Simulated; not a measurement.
# H2Rh2S2KNi2, r2SCAN +U: a self-consistent calculation at fixed positions

Program: an electronic-structure code (development build), plane waves with its own PAW datasets. The cell is a stack of two films. It was generated, and needn't be a real material.

## Input

Lengths are in Å, energies in eV and positions fractional. Keys for the starting density, mixing and convergence are left out.

```yaml
crystal:
  lattice:
    - [3.355903, 0.012621, -0.01503]
    - [-0.0135, -3.556383, 0.044484]
    - [-0.049794, -0.137777, 11.00785]
  atoms:
    - { symbol: H, position: [0.229401, 0.03944, 0.0473] }
    - { symbol: Rh, position: [0.749503, 0.02327, 0.195373], spin: 1.0 }
    - { symbol: Rh, position: [0.672111, 0.499762, 0.055986], spin: 1.0 }
    - { symbol: H, position: [0.354046, 0.464631, 0.207798] }
    - { symbol: S, position: [0.276828, 0.064579, 0.387904] }
    - { symbol: S, position: [0.735988, 0.591261, 0.704075] }
    - { symbol: K, position: [0.160105, 0.046435, 0.874863] }
    - { symbol: Ni, position: [0.219325, 0.560995, 0.516911], spin: 2.0 }
    - { symbol: Ni, position: [0.674712, 0.023924, 0.531927], spin: 2.0 }
kpoints:
  mp_grid: { grid: [5, 5, 2], shift: [0.0, 0.5, 0.5] }
magnetization:
  spin_polarized: true
scf:
  occupations: { method: fermi_dirac }
hamiltonian:
  pseudopotentials: { kind: paw }
  xc: r2scan
  hubbard:
    projectors: all-electron-ortho-atomic
    sites: [{ species: Ni, l: d, u_eff: 1.46 }]
basis:
  ecutwfc: 500
```

## Result

- Free energy: -27901.7239 eV per cell, -3100.1915 eV per atom (its zero depends on the PAW datasets)
- Energy extrapolated to zero smearing: -27901.6335 eV per cell
- Valence electrons: 93
- k-points at the start of the run: 25
- Spin: collinear
- Total spin moment of the cell: about -0.2 μB

Electrons near each atom are the smooth valence density's integral over a sphere (radii in Å: H 0.66, Rh 1.40, S 1.32, K 1.40, Ni 1.38). The spheres may overlap, only waves up to 11 Å⁻¹ are summed, and the values aren't ionic charges. The spin moments are the program's own, from other spheres that don't overlap.

| Atom | Electrons | Spin moment, μB |
|---|---|---|
| H 1 | 0.56 | -0.01 |
| Rh 2 | 16.20 | -1.04 |
| Rh 3 | 16.34 | -0.70 |
| H 4 | 0.53 | -0.03 |
| S 5 | 5.58 | 0.06 |
| S 6 | 5.26 | 0.21 |
| K 7 | 8.03 | 0.00 |
| Ni 8 | 17.76 | 0.94 |
| Ni 9 | 17.92 | 0.86 |

Long-wave Fourier components of the smooth valence density, as its integral over the cell times exp(-iG·r), in electrons:

| h k l | d, Å | Re | Im |
|---|---|---|---|
| 0 0 1 | 11.005 | -12.6 | -9.09 |
| 0 0 2 | 5.503 | 27.6 | -20.3 |
| 0 0 3 | 3.668 | -30.4 | 7.13 |
| 0 1 0 | 3.555 | 6.43 | 0.02 |
| 0 1 1 | 3.408 | -8.27 | -10.4 |
| 0 1 -1 | 3.359 | -1.70 | 0.74 |
| 1 0 0 | 3.356 | -7.51 | 14.7 |
| 1 0 -1 | 3.218 | -9.81 | 8.57 |
| 1 0 1 | 3.202 | 12.0 | 15.3 |
| 0 1 2 | 3.021 | -10.7 | 8.93 |
| 0 1 -2 | 2.953 | -15.1 | -2.83 |
| 1 0 -2 | 2.876 | -27.8 | -12.9 |
| 1 0 2 | 2.854 | 15.0 | 2.12 |
| 0 0 4 | 2.751 | 19.2 | -12.1 |

This state isn't known to be the ground state.
